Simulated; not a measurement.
# Rh2Ti2, PBE: a self-consistent calculation at fixed positions

Program: an electronic-structure code (development build), plane waves with its own PAW datasets. The cell matches entry 1539283 of the Crystallography Open Database, at 0.979 times its volume per atom.

## Input

Lengths are in Å, energies in eV and positions fractional. Keys for the starting density, mixing and convergence are left out.

```yaml
crystal:
  lattice:
    - [4.143672, 0.0, 0.0]
    - [0.0, 4.143672, 0.0]
    - [0.0, 0.0, 3.330428]
  atoms:
    - { symbol: Rh, position: [0.0, 0.0, 0.0] }
    - { symbol: Ti, position: [0.0, 0.5, 0.5] }
    - { symbol: Ti, position: [0.5, 0.0, 0.5] }
    - { symbol: Rh, position: [0.5, 0.5, 0.0] }
kpoints:
  mp_grid: { grid: [4, 4, 5], shift: [0.5, 0.5, 0.0] }
magnetization:
  spin_polarized: false
scf:
  occupations: { method: fermi_dirac }
  lower_state_search: "off"
hamiltonian:
  pseudopotentials: { kind: paw }
  xc: pbe
basis:
  ecutwfc: 420
```

## Result

- Free energy: -17808.0153 eV per cell, -4452.0038 eV per atom (its zero depends on the PAW datasets)
- Energy extrapolated to zero smearing: -17807.9389 eV per cell
- Valence electrons: 58
- k-points at the start of the run: 9
- Spin: not polarised

Electrons near each atom are the smooth valence density's integral over a sphere (radii in Å: Rh 1.40, Ti 1.40). The spheres may overlap, only waves up to 11 Å⁻¹ are summed, and the values aren't ionic charges.

| Atom | Electrons |
|---|---|
| Rh 1 | 16.50 |
| Ti 2 | 11.19 |
| Ti 3 | 11.19 |
| Rh 4 | 16.50 |

Long-wave Fourier components of the smooth valence density, as its integral over the cell times exp(-iG·r), in electrons:

| h k l | d, Å | Re | Im |
|---|---|---|---|
| 0 0 1 | 3.330 | 7.45 | 0.00 |
| 1 1 0 | 2.930 | 6.71 | 0.00 |
| 1 -1 0 | 2.930 | 6.71 | 0.00 |
| 1 1 1 | 2.200 | 25.9 | 0.00 |
| 1 1 -1 | 2.200 | 25.9 | 0.00 |
| 1 -1 1 | 2.200 | 25.9 | 0.00 |
| 1 -1 -1 | 2.200 | 25.9 | 0.00 |
| 0 2 0 | 2.072 | 24.1 | 0.00 |
| 2 0 0 | 2.072 | 24.1 | 0.00 |
| 0 2 1 | 1.759 | 2.57 | 0.00 |
| 0 2 -1 | 1.759 | 2.57 | 0.00 |
| 2 0 1 | 1.759 | 2.57 | 0.00 |
| 2 0 -1 | 1.759 | 2.57 | 0.00 |
| 0 0 2 | 1.665 | 16.7 | 0.00 |

This state isn't known to be the ground state.
